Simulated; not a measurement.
# YTe, PBE: a self-consistent calculation at fixed positions

Program: an electronic-structure code (development build), plane waves with its own PAW datasets. The cell matches entry 1539910 of the Crystallography Open Database, at 0.994 times its volume per atom.

## Input

Lengths are in Å, energies in eV and positions fractional. Keys for the starting density, mixing and convergence are left out.

```yaml
crystal:
  lattice:
    - [0.0, 3.03338, 3.03338]
    - [3.03338, 0.0, 3.03338]
    - [3.03338, 3.03338, 0.0]
  atoms:
    - { symbol: "Y", position: [0.5, 0.5, 0.5] }
    - { symbol: Te, position: [0.0, 0.0, 0.0] }
kpoints:
  mp_grid: { grid: [5, 5, 5], shift: [0.0, 0.0, 0.0] }
magnetization:
  spin_polarized: false
scf:
  occupations: { method: fermi_dirac }
  lower_state_search: "off"
hamiltonian:
  pseudopotentials: { kind: paw }
  xc: pbe
basis:
  ecutwfc: 420
```

## Result

- Free energy: -10831.2762 eV per cell, -5415.6381 eV per atom (its zero depends on the PAW datasets)
- Energy extrapolated to zero smearing: -10831.2547 eV per cell
- Valence electrons: 27
- k-points at the start of the run: 10
- Spin: not polarised

Electrons near each atom are the smooth valence density's integral over a sphere (radii in Å: Y 1.40, Te 1.40). The spheres may overlap, only waves up to 11 Å⁻¹ are summed, and the values aren't ionic charges.

| Atom | Electrons |
|---|---|
| Y 1 | 8.92 |
| Te 2 | 14.32 |

Long-wave Fourier components of the smooth valence density, as its integral over the cell times exp(-iG·r), in electrons:

| h k l | d, Å | Re | Im |
|---|---|---|---|
| 0 0 1 | 3.503 | 4.51 | 0.00 |
| 0 1 0 | 3.503 | 4.51 | 0.00 |
| 1 0 0 | 3.503 | 4.51 | 0.00 |
| 1 1 1 | 3.503 | 4.51 | 0.00 |
| 0 1 1 | 3.033 | 14.7 | 0.00 |
| 1 0 1 | 3.033 | 14.7 | 0.00 |
| 1 1 0 | 3.033 | 14.7 | 0.00 |
| 1 2 1 | 2.145 | 9.80 | 0.00 |
| 2 1 1 | 2.145 | 9.80 | 0.00 |
| 0 1 -1 | 2.145 | 9.80 | 0.00 |
| 1 0 -1 | 2.145 | 9.80 | 0.00 |
| 1 1 2 | 2.145 | 9.80 | 0.00 |
| 1 -1 0 | 2.145 | 9.80 | 0.00 |
| 0 1 2 | 1.829 | 2.88 | 0.00 |

This state isn't known to be the ground state.
